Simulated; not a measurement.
# HgAs2O6, a composed functional: a self-consistent calculation at fixed positions

Program: an electronic-structure code (development build), plane waves with its own PAW datasets. The cell is a known structure type with other elements put in, at an estimated volume, with no exact symmetry. It was generated, and needn't be a real material.

## Input

Lengths are in Å, energies in eV and positions fractional. Keys for the starting density, mixing and convergence are left out.

```yaml
crystal:
  lattice:
    - [5.05515792, 0.04637625, -0.10427832]
    - [-2.48741574, 4.36641172, 0.00787604]
    - [-0.10718311, -0.05253398, 5.22989226]
  atoms:
    - { symbol: Hg, position: [0.009288, 0.972762, 0.992469] }
    - { symbol: As, position: [0.353797, 0.642569, 0.497692] }
    - { symbol: As, position: [0.699214, 0.281948, 0.522947] }
    - { symbol: O, position: [0.43017, 0.006607, 0.299154] }
    - { symbol: O, position: [0.050966, 0.415609, 0.313494] }
    - { symbol: O, position: [0.600433, 0.572572, 0.286732] }
    - { symbol: O, position: [0.007116, 0.624265, 0.714392] }
    - { symbol: O, position: [0.638544, 0.998162, 0.689719] }
    - { symbol: O, position: [0.437807, 0.432539, 0.696733] }
kpoints:
  mp_grid: { grid: [4, 4, 4], shift: [0.5, 0.5, 0.5] }
magnetization:
  spin_polarized: false
scf:
  occupations: { method: fermi_dirac }
  lower_state_search: "off"
hamiltonian:
  pseudopotentials: { kind: paw }
  xc: { exchange: rpw86, correlation: pbe }
basis:
  ecutwfc: 420
```

## Result

- Free energy: -27101.2014 eV per cell, -3011.2446 eV per atom (its zero depends on the PAW datasets)
- Energy extrapolated to zero smearing: -27101.1979 eV per cell
- Valence electrons: 86
- k-points at the start of the run: 32
- Spin: not polarised

Electrons near each atom are the smooth valence density's integral over a sphere (radii in Å: Hg 1.40, As 1.40, O 0.95). The spheres may overlap, only waves up to 11 Å⁻¹ are summed, and the values aren't ionic charges.

| Atom | Electrons |
|---|---|
| Hg 1 | 18.21 |
| As 2 | 16.41 |
| As 3 | 16.12 |
| O 4 | 5.72 |
| O 5 | 5.83 |
| O 6 | 5.63 |
| O 7 | 5.63 |
| O 8 | 5.98 |
| O 9 | 5.81 |

Long-wave Fourier components of the smooth valence density, as the integral over the cell of the density times exp(-iG·r), in electrons:

| h k l | d, Å | Re | Im |
|---|---|---|---|
| 0 0 1 | 5.226 | -18.3 | 2.34 |
| 1 0 0 | 4.412 | -2.32 | 1.90 |
| 0 1 0 | 4.388 | -1.72 | 1.39 |
| 1 -1 0 | 4.345 | -2.68 | 2.94 |
| 1 0 -1 | 3.449 | 28.9 | -4.09 |
| 0 1 -1 | 3.393 | 23.8 | 3.81 |
| 1 -1 -1 | 3.384 | 25.2 | -9.14 |
| 0 1 1 | 3.329 | 22.9 | 5.45 |
| 1 -1 1 | 3.300 | 27.3 | -9.07 |
| 1 0 1 | 3.298 | 21.2 | -0.85 |
| 0 0 2 | 2.613 | 9.14 | -1.22 |
| 1 1 0 | 2.551 | 19.8 | 5.47 |
| 2 -1 0 | 2.526 | 15.4 | -10.6 |
| 1 -2 0 | 2.512 | 11.1 | -12.5 |

This state isn't known to be the ground state.
